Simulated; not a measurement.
# Si4Ga4S8, PBE: a self-consistent calculation at fixed positions

Program: an electronic-structure code (development build), plane waves with its own PAW datasets. The cell is disordered. It was generated, and needn't be a real material.

## Input

Lengths are in Å, energies in eV and positions fractional. Keys for the starting density, mixing and convergence are left out.

```yaml
crystal:
  lattice:
    - [8.135429, 0.212553, 1.649309]
    - [0.987484, 6.579373, -1.827988]
    - [-1.071809, 0.043005, 6.355418]
  atoms:
    - { symbol: Si, position: [0.88216, 0.681462, 0.612476] }
    - { symbol: Si, position: [0.816116, 0.042147, 0.053247] }
    - { symbol: Si, position: [0.58436, 0.587821, 0.949569] }
    - { symbol: Si, position: [0.605503, 0.501719, 0.43915] }
    - { symbol: Ga, position: [0.242757, 0.576291, 0.873308] }
    - { symbol: Ga, position: [0.186309, 0.969565, 0.762118] }
    - { symbol: Ga, position: [0.727275, 0.189091, 0.683402] }
    - { symbol: Ga, position: [0.0338, 0.892696, 0.336917] }
    - { symbol: S, position: [0.040242, 0.30508, 0.624565] }
    - { symbol: S, position: [0.533513, 0.887178, 0.736796] }
    - { symbol: S, position: [0.619214, 0.896329, 0.323082] }
    - { symbol: S, position: [0.290335, 0.566682, 0.309943] }
    - { symbol: S, position: [0.124245, 0.232471, 0.194059] }
    - { symbol: S, position: [0.457868, 0.17132, 0.135518] }
    - { symbol: S, position: [0.881593, 0.50066, 0.112914] }
    - { symbol: S, position: [0.386525, 0.19728, 0.567489] }
kpoints:
  mp_grid: { grid: [3, 3, 3], shift: [0.0, 0.0, 0.5] }
magnetization:
  spin_polarized: false
scf:
  occupations: { method: fermi_dirac }
  lower_state_search: "off"
hamiltonian:
  pseudopotentials: { kind: paw }
  xc: pbe
basis:
  ecutwfc: 420
```

## Result

- Free energy: -24882.3231 eV per cell, -1555.1452 eV per atom (its zero depends on the PAW datasets)
- Energy extrapolated to zero smearing: -24882.1517 eV per cell
- Valence electrons: 116
- k-points at the start of the run: 14
- Spin: not polarised

Electrons near each atom are the smooth valence density's integral over a sphere (radii in Å: Si 1.40, Ga 1.40, S 1.32). The spheres may overlap, only waves up to 11 Å⁻¹ are summed, and the values aren't ionic charges.

| Atom | Electrons |
|---|---|
| Si 1 | 2.65 |
| Si 2 | 2.64 |
| Si 3 | 2.70 |
| Si 4 | 2.68 |
| Ga 5 | 11.58 |
| Ga 6 | 11.59 |
| Ga 7 | 11.63 |
| Ga 8 | 11.61 |
| S 9 | 5.05 |
| S 10 | 5.07 |
| S 11 | 5.02 |
| S 12 | 5.01 |
| S 13 | 4.97 |
| S 14 | 4.93 |
| S 15 | 4.98 |
| S 16 | 5.00 |

Long-wave Fourier components of the smooth valence density, as its integral over the cell times exp(-iG·r), in electrons:

| h k l | d, Å | Re | Im |
|---|---|---|---|
| 1 0 0 | 8.233 | 7.00 | -11.8 |
| 0 1 0 | 6.573 | 11.8 | -2.92 |
| 0 0 1 | 6.176 | -4.87 | 11.2 |
| 1 1 0 | 5.486 | 11.5 | 7.65 |
| 0 1 -1 | 5.318 | -17.9 | 0.35 |
| 1 0 1 | 5.108 | 1.82 | -12.8 |
| 1 -1 0 | 4.847 | -5.40 | -0.55 |
| 1 0 -1 | 4.788 | -5.75 | -1.33 |
| 1 1 -1 | 4.560 | -7.42 | -8.65 |
| 1 -1 1 | 4.380 | -8.40 | -10.8 |
| 2 0 0 | 4.116 | -9.83 | -15.3 |
| 0 1 1 | 3.972 | -4.44 | 6.65 |
| 1 1 1 | 3.758 | 2.44 | 8.25 |
| 2 1 0 | 3.706 | 12.4 | -9.58 |

This state isn't known to be the ground state.
